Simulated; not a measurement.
# Ho2Co4, PBE +U: a self-consistent calculation at fixed positions

Program: an electronic-structure code (development build), plane waves with its own PAW datasets. The cell is a known structure type with other elements put in, then strained and with its atoms displaced. It was generated, and needn't be a real material.

## Input

Lengths are in Å, energies in eV and positions fractional. Keys for the starting density, mixing and convergence are left out.

```yaml
crystal:
  lattice:
    - [-0.001726, 3.807204, 3.767469]
    - [3.510902, 0.109652, 3.656091]
    - [3.53544, 3.720364, 0.085113]
  atoms:
    - { symbol: Ho, position: [0.038457, 0.99077, 0.034823], spin: 4.0 }
    - { symbol: Ho, position: [0.283819, 0.251543, 0.210247], spin: 4.0 }
    - { symbol: Co, position: [0.641634, 0.651333, 0.591933], spin: 3.0 }
    - { symbol: Co, position: [0.050255, 0.662243, 0.667232], spin: 3.0 }
    - { symbol: Co, position: [0.59965, 0.620084, 0.137792], spin: 3.0 }
    - { symbol: Co, position: [0.5908, 0.123592, 0.685816], spin: 3.0 }
kpoints:
  mp_grid: { grid: [4, 5, 4], shift: [0.0, 0.5, 0.5] }
magnetization:
  spin_polarized: true
scf:
  occupations: { method: fermi_dirac }
hamiltonian:
  pseudopotentials: { kind: paw }
  xc: pbe
  hubbard:
    projectors: all-electron-ortho-atomic
    sites:
      - { species: Co, l: d, u_eff: 5.88 }
      - { species: Ho, l: f, u_eff: 4.66 }
basis:
  ecutwfc: 420
```

## Result

- Free energy: -43130.3520 eV per cell, -7188.3920 eV per atom (its zero depends on the PAW datasets)
- Energy extrapolated to zero smearing: -43130.2978 eV per cell
- Valence electrons: 110
- k-points at the start of the run: 40
- Spin: collinear
- Total spin moment of the cell: about 1.6 μB

Electrons near each atom are the smooth valence density's integral over a sphere (radii in Å: Ho 1.40, Co 1.39). The spheres may overlap, only waves up to 11 Å⁻¹ are summed, and the values aren't ionic charges. The spin moments are the program's own, from other spheres that don't overlap.

| Atom | Electrons | Spin moment, μB |
|---|---|---|
| Ho 1 | 19.00 | 4.23 |
| Ho 2 | 19.06 | 4.16 |
| Co 3 | 16.65 | -1.85 |
| Co 4 | 16.67 | -1.83 |
| Co 5 | 16.74 | -1.80 |
| Co 6 | 16.78 | -1.78 |

Long-wave Fourier components of the smooth valence density, as its integral over the cell times exp(-iG·r), in electrons:

| h k l | d, Å | Re | Im |
|---|---|---|---|
| 1 0 0 | 4.266 | -6.87 | 3.20 |
| 1 1 1 | 4.263 | -5.93 | -10.3 |
| 0 0 1 | 4.139 | 4.25 | 3.45 |
| 0 1 0 | 4.101 | -0.17 | 8.53 |
| 1 0 1 | 3.705 | -6.38 | -7.44 |
| 1 1 0 | 3.665 | -7.24 | 0.59 |
| 0 1 1 | 3.524 | -0.04 | -5.22 |
| 2 1 1 | 2.678 | 22.7 | -8.86 |
| 1 1 2 | 2.562 | 19.0 | -14.9 |
| 1 0 -1 | 2.550 | 23.1 | -13.0 |
| 1 -1 0 | 2.545 | 25.6 | -13.4 |
| 0 1 -1 | 2.539 | 22.8 | -9.27 |
| 1 2 1 | 2.531 | 22.6 | -0.82 |
| 2 1 2 | 2.257 | 28.0 | -28.2 |

This state isn't known to be the ground state. An open f shell has many self-consistent states, and a run often ends in a higher one.
